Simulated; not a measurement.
# F6CrCs2, PBE: a self-consistent calculation at fixed positions

Program: an electronic-structure code (development build), plane waves with its own PAW datasets. The cell matches entry 1541456 of the Crystallography Open Database, at 0.983 times its volume per atom.

## Input

Lengths are in Å, energies in eV and positions fractional. Keys for the starting density, mixing and convergence are left out.

```yaml
crystal:
  lattice:
    - [0.0, 4.485071, 4.485071]
    - [4.485071, 0.0, 4.485071]
    - [4.485071, 4.485071, 0.0]
  atoms:
    - { symbol: F, position: [0.808, 0.192, 0.192] }
    - { symbol: F, position: [0.192, 0.808, 0.192] }
    - { symbol: F, position: [0.192, 0.808, 0.808] }
    - { symbol: F, position: [0.808, 0.192, 0.808] }
    - { symbol: F, position: [0.192, 0.192, 0.808] }
    - { symbol: F, position: [0.808, 0.808, 0.192] }
    - { symbol: Cr, position: [0.0, 0.0, 0.0] }
    - { symbol: Cs, position: [0.25, 0.25, 0.25] }
    - { symbol: Cs, position: [0.75, 0.75, 0.75] }
kpoints:
  mp_grid: { grid: [4, 4, 4], shift: [0.0, 0.0, 0.0] }
magnetization:
  spin_polarized: false
scf:
  occupations: { method: fermi_dirac }
  lower_state_search: "off"
hamiltonian:
  pseudopotentials: { kind: paw }
  xc: pbe
basis:
  ecutwfc: 420
```

## Result

- Free energy: -19575.7693 eV per cell, -2175.0855 eV per atom (its zero depends on the PAW datasets)
- Energy extrapolated to zero smearing: -19575.5811 eV per cell
- Valence electrons: 74
- k-points at the start of the run: 8
- Spin: not polarised

Electrons near each atom are the smooth valence density's integral over a sphere (radii in Å: F 0.96, Cr 1.40, Cs 1.40). The spheres may overlap, only waves up to 11 Å⁻¹ are summed, and the values aren't ionic charges.

| Atom | Electrons |
|---|---|
| F 1 | 6.78 |
| F 2 | 6.78 |
| F 3 | 6.78 |
| F 4 | 6.78 |
| F 5 | 6.78 |
| F 6 | 6.78 |
| Cr 7 | 17.34 |
| Cs 8 | 6.69 |
| Cs 9 | 6.69 |

Long-wave Fourier components of the smooth valence density, as its integral over the cell times exp(-iG·r), in electrons:

| h k l | d, Å | Re | Im |
|---|---|---|---|
| 0 0 1 | 5.179 | 25.6 | 0.00 |
| 0 1 0 | 5.179 | 25.6 | 0.00 |
| 1 0 0 | 5.179 | 25.6 | 0.00 |
| 1 1 1 | 5.179 | 25.6 | 0.00 |
| 0 1 1 | 4.485 | 16.5 | 0.00 |
| 1 0 1 | 4.485 | 16.5 | 0.00 |
| 1 1 0 | 4.485 | 16.5 | 0.00 |
| 0 1 -1 | 3.171 | 10.6 | 0.00 |
| 1 0 -1 | 3.171 | 10.6 | 0.00 |
| 1 1 2 | 3.171 | 10.6 | 0.00 |
| 1 -1 0 | 3.171 | 10.6 | 0.00 |
| 1 2 1 | 3.171 | 10.6 | 0.00 |
| 2 1 1 | 3.171 | 10.6 | 0.00 |
| 0 1 2 | 2.705 | 6.72 | 0.00 |

This state isn't known to be the ground state.
